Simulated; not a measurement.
# SbNaF6, Hartree-Fock: a self-consistent calculation at fixed positions

Program: an electronic-structure code (development build), plane waves with its own PAW datasets. The cell is strained, with displaced atoms. It was generated, and needn't be a real material.

## Input

Lengths are in Å, energies in eV and positions fractional. Keys for the starting density, mixing and convergence are left out.

```yaml
crystal:
  lattice:
    - [-0.017845, 4.193259, 4.183574]
    - [4.258404, -0.083448, 4.249177]
    - [4.173651, 4.174108, 0.001305]
  atoms:
    - { symbol: Sb, position: [0.003512, 0.999248, 0.000694] }
    - { symbol: Na, position: [0.506196, 0.508381, 0.489552] }
    - { symbol: F, position: [0.773377, 0.239207, 0.21817] }
    - { symbol: F, position: [0.224564, 0.785492, 0.217254] }
    - { symbol: F, position: [0.211217, 0.7733, 0.779927] }
    - { symbol: F, position: [0.775165, 0.224893, 0.772429] }
    - { symbol: F, position: [0.230384, 0.225974, 0.769914] }
    - { symbol: F, position: [0.774884, 0.777827, 0.221635] }
kpoints:
  mp_grid: { grid: [2, 2, 2], shift: [0, 0, 0] }
magnetization:
  spin_polarized: false
scf:
  occupations: { method: fermi_dirac }
hamiltonian:
  pseudopotentials: { kind: paw }
  xc: hf
basis:
  ecutwfc: 420
```

## Result

The hybrid ran on the mesh above. Its free energy and density were then corrected to a 4×4×4 mesh, by adding the change that a PBE run showed between the two meshes.

- Free energy: -12703.2229 eV per cell, -1587.9029 eV per atom (its zero depends on the PAW datasets)
- Valence electrons: 66
- k-points at the start of the run: 8
- Spin: not polarised

Electrons near each atom are the smooth valence density's integral over a sphere (radii in Å: Sb 1.40, Na 1.40, F 0.96). The spheres may overlap, only waves up to 11 Å⁻¹ are summed, and the values aren't ionic charges.

| Atom | Electrons |
|---|---|
| Sb 1 | 14.01 |
| Na 2 | 8.27 |
| F 3 | 6.84 |
| F 4 | 6.88 |
| F 5 | 6.86 |
| F 6 | 6.84 |
| F 7 | 6.85 |
| F 8 | 6.86 |

Long-wave Fourier components of the smooth valence density, as its integral over the cell times exp(-iG·r), in electrons:

| h k l | d, Å | Re | Im |
|---|---|---|---|
| 0 1 0 | 4.965 | 9.56 | 0.25 |
| 1 0 0 | 4.863 | 9.92 | 0.18 |
| 1 1 1 | 4.836 | 8.65 | 0.00 |
| 0 0 1 | 4.834 | 10.2 | -0.38 |
| 1 0 1 | 4.224 | 31.2 | 0.35 |
| 0 1 1 | 4.224 | 31.0 | 0.69 |
| 1 1 0 | 4.215 | 30.9 | -0.80 |
| 1 -1 0 | 3.023 | 5.30 | -1.49 |
| 1 2 1 | 3.007 | 4.81 | -0.61 |
| 0 1 -1 | 3.006 | 5.28 | -0.13 |
| 2 1 1 | 2.962 | 4.91 | 0.07 |
| 1 0 -1 | 2.961 | 5.32 | -1.18 |
| 1 1 2 | 2.951 | 5.07 | -0.26 |
| 0 2 1 | 2.578 | 1.21 | 0.54 |

This state isn't known to be the ground state.
